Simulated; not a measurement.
# CuOsP2O7, r2SCAN: a self-consistent calculation at fixed positions

Program: an electronic-structure code (development build), plane waves with its own PAW datasets. The cell is a known structure type with other elements put in, then strained and with its atoms displaced. It was generated, and needn't be a real material.

## Input

Lengths are in Å, energies in eV and positions fractional. Keys for the starting density, mixing and convergence are left out.

```yaml
crystal:
  lattice:
    - [1.599689, -3.963745, 0.054705]
    - [2.628695, 2.003841, 4.015755]
    - [-2.579316, -2.100612, 4.048093]
  atoms:
    - { symbol: Cu, position: [0.715483, 0.917392, 0.533308] }
    - { symbol: Os, position: [0.730076, 0.288868, 0.904966] }
    - { symbol: P, position: [0.306504, 0.399793, 0.422426] }
    - { symbol: P, position: [0.134373, 0.814147, 0.012656] }
    - { symbol: O, position: [0.992616, 0.248737, 0.601516] }
    - { symbol: O, position: [0.471984, 0.259246, 0.263295] }
    - { symbol: O, position: [0.499444, 0.539878, 0.588825] }
    - { symbol: O, position: [0.217672, 0.529881, 0.148008] }
    - { symbol: O, position: [0.448539, 0.001767, 0.836641] }
    - { symbol: O, position: [0.954095, 0.659035, 0.878654] }
    - { symbol: O, position: [0.926586, 0.970866, 0.141096] }
kpoints:
  mp_grid: { grid: [5, 4, 4], shift: [0.0, 0.0, 0.0] }
magnetization:
  spin_polarized: false
scf:
  occupations: { method: fermi_dirac }
  lower_state_search: "off"
hamiltonian:
  pseudopotentials: { kind: paw }
  xc: r2scan
basis:
  ecutwfc: 500
```

## Result

- Free energy: -23520.4793 eV per cell, -2138.2254 eV per atom (its zero depends on the PAW datasets)
- Energy extrapolated to zero smearing: -23520.3734 eV per cell
- Valence electrons: 87
- k-points at the start of the run: 42
- Spin: not polarised

Electrons near each atom are the smooth valence density's integral over a sphere (radii in Å: Cu 1.40, Os 1.40, P 1.39, O 0.95). The spheres may overlap, only waves up to 11 Å⁻¹ are summed, and the values aren't ionic charges.

| Atom | Electrons |
|---|---|
| Cu 1 | 18.88 |
| Os 2 | 15.58 |
| P 3 | 10.84 |
| P 4 | 10.59 |
| O 5 | 6.19 |
| O 6 | 6.23 |
| O 7 | 5.94 |
| O 8 | 6.03 |
| O 9 | 6.08 |
| O 10 | 6.18 |
| O 11 | 6.03 |

Long-wave Fourier components of the smooth valence density, as its integral over the cell times exp(-iG·r), in electrons:

| h k l | d, Å | Re | Im |
|---|---|---|---|
| 0 0 1 | 4.996 | -1.76 | 9.51 |
| 0 1 0 | 4.996 | 7.32 | -5.89 |
| 1 0 0 | 4.102 | -3.49 | 19.4 |
| 0 1 1 | 4.031 | -8.53 | -3.12 |
| 1 0 1 | 3.615 | -3.47 | -8.41 |
| 1 -1 0 | 3.545 | -1.59 | 11.2 |
| 0 1 -1 | 3.183 | -7.60 | -7.64 |
| 1 -1 1 | 2.946 | -17.7 | -32.6 |
| 1 1 1 | 2.912 | 23.4 | -4.94 |
| 1 1 0 | 2.894 | -0.29 | 18.9 |
| 1 0 -1 | 2.858 | 18.7 | -6.93 |
| 1 -1 -1 | 2.840 | -17.1 | -13.1 |
| 0 0 2 | 2.498 | 11.9 | -4.61 |
| 0 2 0 | 2.498 | 4.92 | 11.5 |

This state isn't known to be the ground state.
